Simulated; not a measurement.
# MgN2Be2, PBE: a self-consistent calculation at fixed positions

Program: an electronic-structure code (development build), plane waves with its own PAW datasets. The cell is strained, with displaced atoms. It was generated, and needn't be a real material.

## Input

Lengths are in Å, energies in eV and positions fractional. Keys for the starting density, mixing and convergence are left out.

```yaml
crystal:
  lattice:
    - [1.49881, 2.623058, 0.02354]
    - [-1.516664, 2.633366, 0.026693]
    - [-0.005428, 0.049932, 5.205979]
  atoms:
    - { symbol: Mg, position: [0.0119, 0.995749, 0.997194] }
    - { symbol: "N", position: [0.349592, 0.327916, 0.268693] }
    - { symbol: "N", position: [0.677216, 0.619602, 0.737901] }
    - { symbol: Be, position: [0.288265, 0.351512, 0.613853] }
    - { symbol: Be, position: [0.654475, 0.719111, 0.375411] }
kpoints:
  mp_grid: { grid: [7, 7, 4], shift: [0.0, 0.0, 0.0] }
magnetization:
  spin_polarized: false
scf:
  occupations: { method: fermi_dirac }
  lower_state_search: "off"
hamiltonian:
  pseudopotentials: { kind: paw }
  xc: pbe
basis:
  ecutwfc: 420
```

## Result

- Free energy: -2881.9592 eV per cell, -576.3918 eV per atom (its zero depends on the PAW datasets)
- Energy extrapolated to zero smearing: -2881.9592 eV per cell
- Valence electrons: 24
- k-points at the start of the run: 99
- Spin: not polarised

Electrons near each atom are the smooth valence density's integral over a sphere (radii in Å: Mg 1.40, N 1.02, Be 1.31). The spheres may overlap, only waves up to 11 Å⁻¹ are summed, and the values aren't ionic charges.

| Atom | Electrons |
|---|---|
| Mg 1 | 9.53 |
| N 2 | 5.05 |
| N 3 | 5.02 |
| Be 4 | 3.17 |
| Be 5 | 3.14 |

Long-wave Fourier components of the smooth valence density, as the integral over the cell of the density times exp(-iG·r), in electrons:

| h k l | d, Å | Re | Im |
|---|---|---|---|
| 0 0 1 | 5.205 | 5.85 | 0.12 |
| 1 1 0 | 2.628 | 3.88 | -0.49 |
| 0 1 0 | 2.623 | 2.64 | -0.41 |
| 1 0 0 | 2.608 | 3.18 | -0.27 |
| 0 0 2 | 2.603 | 0.62 | 0.50 |
| 1 1 1 | 2.364 | 11.6 | 0.13 |
| 0 1 1 | 2.353 | 2.83 | -0.38 |
| 1 0 1 | 2.339 | 2.42 | 0.21 |
| 0 1 -1 | 2.332 | 10.6 | 0.98 |
| 1 1 -1 | 2.328 | 2.01 | -0.96 |
| 1 0 -1 | 2.324 | 10.9 | -0.94 |
| 1 1 2 | 1.867 | 6.21 | -0.06 |
| 0 1 2 | 1.858 | 8.05 | 0.72 |
| 1 0 2 | 1.849 | 7.74 | -0.57 |

This state isn't known to be the ground state.
